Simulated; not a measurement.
# Ta4Ni4Ge4, r2SCAN: a self-consistent calculation at fixed positions

Program: an electronic-structure code (development build), plane waves with its own PAW datasets. The cell is a known structure type with other elements put in, then strained and with its atoms displaced. It was generated, and needn't be a real material.

## Input

Lengths are in Å, energies in eV and positions fractional. Keys for the starting density, mixing and convergence are left out.

```yaml
crystal:
  lattice:
    - [6.432997, -0.047926, -0.058711]
    - [-0.030141, 4.108049, -0.044343]
    - [-0.062959, -0.075611, 6.727909]
  atoms:
    - { symbol: Ta, position: [0.001162, 0.247893, 0.691486] }
    - { symbol: Ta, position: [0.495957, 0.741883, 0.190174] }
    - { symbol: Ta, position: [0.504782, 0.248337, 0.806576] }
    - { symbol: Ta, position: [0.00177, 0.743595, 0.315019] }
    - { symbol: Ni, position: [0.338414, 0.257029, 0.440555] }
    - { symbol: Ni, position: [0.151946, 0.747031, 0.941822] }
    - { symbol: Ni, position: [0.850576, 0.250632, 0.049972] }
    - { symbol: Ni, position: [0.654153, 0.755798, 0.54829] }
    - { symbol: Ge, position: [0.210454, 0.243264, 0.118107] }
    - { symbol: Ge, position: [0.288867, 0.756129, 0.623533] }
    - { symbol: Ge, position: [0.712764, 0.258443, 0.38378] }
    - { symbol: Ge, position: [0.790317, 0.75035, 0.873815] }
kpoints:
  mp_grid: { grid: [3, 5, 3], shift: [0.5, 0.0, 0.5] }
magnetization:
  spin_polarized: false
scf:
  occupations: { method: fermi_dirac }
  lower_state_search: "off"
hamiltonian:
  pseudopotentials: { kind: paw }
  xc: r2scan
basis:
  ecutwfc: 500
```

## Result

- Free energy: -80373.8260 eV per cell, -6697.8188 eV per atom (its zero depends on the PAW datasets)
- Energy extrapolated to zero smearing: -80373.7312 eV per cell
- Valence electrons: 180
- k-points at the start of the run: 23
- Spin: not polarised

Electrons near each atom are the smooth valence density's integral over a sphere (radii in Å: Ta 1.40, Ni 1.38, Ge 1.40). The spheres may overlap, only waves up to 11 Å⁻¹ are summed, and the values aren't ionic charges.

| Atom | Electrons |
|---|---|
| Ta 1 | 11.07 |
| Ta 2 | 11.03 |
| Ta 3 | 11.05 |
| Ta 4 | 11.02 |
| Ni 5 | 18.05 |
| Ni 6 | 18.09 |
| Ni 7 | 18.05 |
| Ni 8 | 18.10 |
| Ge 9 | 13.49 |
| Ge 10 | 13.46 |
| Ge 11 | 13.43 |
| Ge 12 | 13.48 |

Long-wave Fourier components of the smooth valence density, as its integral over the cell times exp(-iG·r), in electrons:

| h k l | d, Å | Re | Im |
|---|---|---|---|
| 0 0 1 | 6.726 | -0.72 | 0.86 |
| 1 0 0 | 6.432 | 1.56 | -0.73 |
| 1 0 -1 | 4.692 | 29.1 | -1.36 |
| 1 0 1 | 4.606 | 27.1 | 0.26 |
| 0 1 0 | 4.107 | -0.73 | -0.01 |
| 0 1 -1 | 3.540 | 19.9 | -2.34 |
| 1 -1 0 | 3.485 | 0.31 | 0.65 |
| 0 1 1 | 3.471 | -19.6 | 0.74 |
| 1 1 0 | 3.438 | -0.11 | -0.98 |
| 0 0 2 | 3.363 | 25.3 | 2.92 |
| 2 0 0 | 3.216 | -27.7 | -0.45 |
| 1 -1 1 | 3.106 | -15.2 | -2.20 |
| 1 1 -1 | 3.097 | 16.6 | -1.25 |
| 1 -1 -1 | 3.084 | -15.7 | 1.55 |

This state isn't known to be the ground state.
